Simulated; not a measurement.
# F6NaAgCs2, Hartree-Fock: a self-consistent calculation at fixed positions

Program: an electronic-structure code (development build), plane waves with its own PAW datasets. The cell is a known structure type with other elements put in, then strained and with its atoms displaced. It was generated, and needn't be a real material.

## Input

Lengths are in Å, energies in eV and positions fractional. Keys for the starting density, mixing and convergence are left out.

```yaml
crystal:
  lattice:
    - [0.026986, 4.514219, 4.49022]
    - [4.593231, 0.004153, 4.513054]
    - [4.57761, 4.521431, 0.019774]
  atoms:
    - { symbol: F, position: [0.752053, 0.236878, 0.244195] }
    - { symbol: F, position: [0.231751, 0.758843, 0.235414] }
    - { symbol: F, position: [0.235095, 0.741317, 0.769669] }
    - { symbol: F, position: [0.778785, 0.24236, 0.761448] }
    - { symbol: F, position: [0.22095, 0.259213, 0.784352] }
    - { symbol: F, position: [0.77536, 0.756853, 0.239511] }
    - { symbol: Na, position: [0.489614, 0.489047, 0.498952] }
    - { symbol: Ag, position: [0.999164, 0.975504, 0.998322] }
    - { symbol: Cs, position: [0.259929, 0.234599, 0.243005] }
    - { symbol: Cs, position: [0.754502, 0.73553, 0.754645] }
kpoints:
  mp_grid: { grid: [2, 2, 2], shift: [0, 0, 0] }
magnetization:
  spin_polarized: false
scf:
  occupations: { method: fermi_dirac }
hamiltonian:
  pseudopotentials: { kind: paw }
  xc: hf
basis:
  ecutwfc: 420
```

## Result

The hybrid ran on the mesh above. Its free energy and density were then corrected to a 4×4×4 mesh, by adding the change that a PBE run showed between the two meshes.

- Free energy: -25022.1366 eV per cell, -2502.2137 eV per atom (its zero depends on the PAW datasets)
- Valence electrons: 88
- k-points at the start of the run: 8
- Spin: not polarised

Electrons near each atom are the smooth valence density's integral over a sphere (radii in Å: F 0.96, Na 1.40, Ag 1.40, Cs 1.40). The spheres may overlap, only waves up to 11 Å⁻¹ are summed, and the values aren't ionic charges.

| Atom | Electrons |
|---|---|
| F 1 | 6.82 |
| F 2 | 6.76 |
| F 3 | 6.84 |
| F 4 | 6.76 |
| F 5 | 6.78 |
| F 6 | 6.79 |
| Na 7 | 8.27 |
| Ag 8 | 17.59 |
| Cs 9 | 6.68 |
| Cs 10 | 6.67 |

Long-wave Fourier components of the smooth valence density, as its integral over the cell times exp(-iG·r), in electrons:

| h k l | d, Å | Re | Im |
|---|---|---|---|
| 1 1 1 | 5.246 | 10.8 | 1.36 |
| 0 1 0 | 5.239 | 8.61 | 1.79 |
| 0 0 1 | 5.215 | 12.4 | -0.04 |
| 1 0 0 | 5.204 | 12.7 | -0.47 |
| 0 1 1 | 4.572 | 24.3 | 0.09 |
| 1 0 1 | 4.516 | 25.5 | 0.62 |
| 1 1 0 | 4.492 | 24.8 | 4.35 |
| 1 2 1 | 3.219 | 13.9 | 6.51 |
| 1 1 2 | 3.217 | 14.6 | 1.49 |
| 1 -1 0 | 3.209 | 14.6 | -1.46 |
| 1 0 -1 | 3.189 | 15.2 | -2.40 |
| 0 1 -1 | 3.186 | 14.9 | 4.02 |
| 2 1 1 | 3.183 | 15.4 | 6.76 |
| 1 2 2 | 2.758 | 4.26 | 2.49 |

This state isn't known to be the ground state.
